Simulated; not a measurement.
# KYbS2, a composed functional: a self-consistent calculation at fixed positions

Program: an electronic-structure code (development build), plane waves with its own PAW datasets. The cell is disordered. It was generated, and needn't be a real material.

## Input

Lengths are in Å, energies in eV and positions fractional. Keys for the starting density, mixing and convergence are left out.

```yaml
crystal:
  lattice:
    - [4.873821, -0.353793, -0.715323]
    - [0.362635, 5.301126, 0.063025]
    - [-0.307176, -0.334677, 4.295047]
  atoms:
    - { symbol: K, position: [0.23065, 0.42816, 0.350074] }
    - { symbol: Yb, position: [0.015854, 0.944717, 0.768867] }
    - { symbol: S, position: [0.797975, 0.442104, 0.748822] }
    - { symbol: S, position: [0.699076, 0.710452, 0.175986] }
kpoints:
  mp_grid: { grid: [4, 4, 4], shift: [0.5, 0.5, 0.0] }
magnetization:
  spin_polarized: false
scf:
  occupations: { method: fermi_dirac, width: 0.021 }
  lower_state_search: "off"
hamiltonian:
  pseudopotentials: { kind: paw }
  xc: { exchange: rpw86, correlation: vwn5 }
basis:
  ecutwfc: 420
```

## Result

- Free energy: -17392.4839 eV per cell, -4348.1210 eV per atom (its zero depends on the PAW datasets)
- Energy extrapolated to zero smearing: -17392.4813 eV per cell
- Valence electrons: 45
- k-points at the start of the run: 32
- Spin: not polarised

Electrons near each atom are the smooth valence density's integral over a sphere (radii in Å: K 1.40, Yb 1.40, S 1.32). The spheres may overlap, only waves up to 11 Å⁻¹ are summed, and the values aren't ionic charges.

| Atom | Electrons |
|---|---|
| K 1 | 7.94 |
| Yb 2 | 22.04 |
| S 3 | 5.38 |
| S 4 | 5.32 |

Long-wave Fourier components of the smooth valence density, as its integral over the cell times exp(-iG·r), in electrons:

| h k l | d, Å | Re | Im |
|---|---|---|---|
| 0 1 0 | 5.300 | 7.37 | 6.79 |
| 1 0 0 | 4.829 | 20.8 | -0.07 |
| 0 0 1 | 4.213 | 0.29 | 14.4 |
| 1 -1 0 | 3.607 | 19.5 | -4.63 |
| 1 0 -1 | 3.566 | 4.47 | -14.7 |
| 1 1 0 | 3.533 | 11.6 | 4.13 |
| 0 1 -1 | 3.422 | 8.58 | -14.6 |
| 0 1 1 | 3.186 | 0.59 | 21.0 |
| 1 1 -1 | 3.025 | 1.60 | -23.1 |
| 1 -1 -1 | 2.897 | -11.0 | -12.6 |
| 1 0 1 | 2.889 | -1.37 | 20.7 |
| 0 2 0 | 2.650 | 14.2 | 13.8 |
| 1 -1 1 | 2.606 | 13.1 | 6.30 |
| 1 1 1 | 2.472 | 2.60 | 15.2 |

This state isn't known to be the ground state.
